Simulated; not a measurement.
# Be8Te8, a composed functional: a self-consistent calculation at fixed positions

Program: an electronic-structure code (development build), plane waves with its own PAW datasets. The cell is a slab in vacuum. It was generated, and needn't be a real material.

## Input

Lengths are in Å, energies in eV and positions fractional. Keys for the starting density, mixing and convergence are left out.

```yaml
crystal:
  lattice:
    - [3.921332, 0.0, 0.0]
    - [-0.003356, 3.953643, 0.0]
    - [0.0, 0.0, 38.08317088]
  atoms:
    - { symbol: Be, position: [0.780423, 0.17956, 0.2231957] }
    - { symbol: Be, position: [0.39016, 0.681283, 0.29367882] }
    - { symbol: Be, position: [0.883774, 0.14525, 0.37187313] }
    - { symbol: Be, position: [0.391912, 0.586324, 0.44686286] }
    - { symbol: Be, position: [0.915942, 0.103826, 0.52189394] }
    - { symbol: Be, position: [0.373047, 0.630224, 0.58713951] }
    - { symbol: Be, position: [0.86775, 0.081933, 0.66814706] }
    - { symbol: Be, position: [0.350033, 0.548902, 0.74154842] }
    - { symbol: Te, position: [0.893236, 0.588421, 0.26208566] }
    - { symbol: Te, position: [0.351951, 0.130419, 0.33974547] }
    - { symbol: Te, position: [0.817824, 0.595782, 0.40936481] }
    - { symbol: Te, position: [0.37942, 0.101714, 0.49375669] }
    - { symbol: Te, position: [0.856507, 0.579827, 0.55307829] }
    - { symbol: Te, position: [0.320106, 0.122738, 0.62695051] }
    - { symbol: Te, position: [0.872872, 0.607768, 0.70569601] }
    - { symbol: Te, position: [0.316181, 0.144636, 0.7768043] }
kpoints:
  mp_grid: { grid: [5, 5, 1], shift: [0.0, 0.5, 0.0] }
magnetization:
  spin_polarized: false
scf:
  occupations: { method: cold, width: 0.0143 }
  lower_state_search: "off"
hamiltonian:
  pseudopotentials: { kind: paw }
  xc:
    exchange: { pbe: { weight: 1.0, kappa: 1.152, mu: 0.2758 } }
    correlation: { pbe: { weight: 1.0, beta: 0.0517 } }
efield:
  axis: 3
  dipole_correction: true
basis:
  ecutwfc: 420
```

## Result

- Free energy: -57113.4336 eV per cell, -3569.5896 eV per atom (its zero depends on the PAW datasets)
- Energy extrapolated to zero smearing: -57113.4335 eV per cell
- Valence electrons: 144
- k-points at the start of the run: 13
- Spin: not polarised

Electrons near each atom are the smooth valence density's integral over a sphere (radii in Å: Be 1.31, Te 1.40). The spheres may overlap, only waves up to 11 Å⁻¹ are summed, and the values aren't ionic charges.

| Atom | Electrons |
|---|---|
| Be 1 | 1.48 |
| Be 2 | 1.88 |
| Be 3 | 2.17 |
| Be 4 | 1.79 |
| Be 5 | 2.53 |
| Be 6 | 1.99 |
| Be 7 | 1.87 |
| Be 8 | 2.24 |
| Te 9 | 14.34 |
| Te 10 | 14.32 |
| Te 11 | 14.36 |
| Te 12 | 14.38 |
| Te 13 | 14.43 |
| Te 14 | 14.26 |
| Te 15 | 14.29 |
| Te 16 | 14.15 |

Long-wave Fourier components of the smooth valence density, as its integral over the cell times exp(-iG·r), in electrons:

| h k l | d, Å | Re | Im |
|---|---|---|---|
| 0 0 1 | 38.083 | -75.1 | 8.16 |
| 0 0 2 | 19.042 | -18.4 | 2.94 |
| 0 0 3 | 12.694 | 13.9 | -3.54 |
| 0 0 4 | 9.521 | 18.9 | -11.5 |
| 0 0 5 | 7.617 | -3.01 | 9.24 |
| 0 0 6 | 6.347 | -11.0 | 0.15 |
| 0 0 7 | 5.441 | -7.69 | 9.43 |
| 0 0 8 | 4.760 | 14.6 | -12.2 |
| 0 0 9 | 4.231 | -2.58 | -4.00 |
| 0 1 0 | 3.954 | -6.07 | -7.35 |
| 0 1 1 | 3.933 | 10.3 | 10.4 |
| 0 1 -1 | 3.933 | -4.94 | -5.94 |
| 1 0 0 | 3.921 | 3.81 | -3.14 |
| 1 0 1 | 3.901 | 13.4 | -5.02 |

This state isn't known to be the ground state.
